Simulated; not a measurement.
# Gd2N6La4, a composed functional: a self-consistent calculation at fixed positions

Program: an electronic-structure code (development build), plane waves with its own PAW datasets. The cell is a stack of two films. It was generated, and needn't be a real material.

## Input

Lengths are in Å, energies in eV and positions fractional. Keys for the starting density, mixing and convergence are left out.

```yaml
crystal:
  lattice:
    - [3.636123, 0.047113, 0.035037]
    - [1.77726, -2.991962, -0.027697]
    - [0.180514, 0.268996, 18.593629]
  atoms:
    - { symbol: Gd, position: [0.270365, 0.034389, 0.039094] }
    - { symbol: Gd, position: [0.607798, 0.370902, 0.187288] }
    - { symbol: "N", position: [0.965611, 0.669133, 0.113195] }
    - { symbol: "N", position: [0.297705, 0.996166, 0.260637] }
    - { symbol: "N", position: [0.379341, 0.338021, 0.443772] }
    - { symbol: "N", position: [0.766676, 0.667894, 0.617876] }
    - { symbol: "N", position: [0.081234, 0.978665, 0.780458] }
    - { symbol: "N", position: [0.426251, 0.30213, 0.953592] }
    - { symbol: La, position: [0.75449, 0.63954, 0.360925] }
    - { symbol: La, position: [0.081752, 0.995933, 0.530346] }
    - { symbol: La, position: [0.436759, 0.299774, 0.701409] }
    - { symbol: La, position: [0.729168, 0.670928, 0.870418] }
kpoints:
  mp_grid: { grid: [6, 6, 1], shift: [0.0, 0.0, 0.5] }
magnetization:
  spin_polarized: false
scf:
  occupations: { method: fermi_dirac }
  lower_state_search: standard
hamiltonian:
  pseudopotentials: { kind: paw }
  xc: { exchange: r2scan, correlation: pbe }
basis:
  ecutwfc: 500
```

## Result

- Free energy: -46056.0979 eV per cell, -3838.0082 eV per atom (its zero depends on the PAW datasets)
- Energy extrapolated to zero smearing: -46055.9678 eV per cell
- Valence electrons: 110
- k-points at the start of the run: 20
- Spin: not polarised

Electrons near each atom are the smooth valence density's integral over a sphere (radii in Å: Gd 1.40, N 1.02, La 1.40). The spheres may overlap, only waves up to 11 Å⁻¹ are summed, and the values aren't ionic charges.

| Atom | Electrons |
|---|---|
| Gd 1 | 16.08 |
| Gd 2 | 15.89 |
| N 3 | 4.86 |
| N 4 | 4.80 |
| N 5 | 4.85 |
| N 6 | 4.85 |
| N 7 | 4.85 |
| N 8 | 4.91 |
| La 9 | 8.31 |
| La 10 | 8.31 |
| La 11 | 8.36 |
| La 12 | 8.31 |

Long-wave Fourier components of the smooth valence density, as its integral over the cell times exp(-iG·r), in electrons:

| h k l | d, Å | Re | Im |
|---|---|---|---|
| 0 0 1 | 18.585 | 11.6 | -9.11 |
| 0 0 2 | 9.293 | 1.28 | -11.1 |
| 0 0 3 | 6.195 | -2.95 | -3.93 |
| 0 0 4 | 4.646 | 3.03 | 3.05 |
| 0 0 5 | 3.717 | 8.41 | -3.35 |
| 1 0 0 | 3.149 | -10.5 | -4.30 |
| 1 0 1 | 3.121 | -3.35 | 0.18 |
| 0 0 6 | 3.098 | 4.39 | -15.7 |
| 1 0 -1 | 3.089 | -6.67 | -13.2 |
| 1 1 0 | 3.077 | -1.03 | -7.89 |
| 1 1 1 | 3.037 | -5.70 | -9.97 |
| 1 1 -1 | 3.035 | 2.59 | -0.65 |
| 0 1 0 | 3.014 | 1.91 | -6.56 |
| 1 0 2 | 3.011 | 3.02 | -12.6 |

This state isn't known to be the ground state.
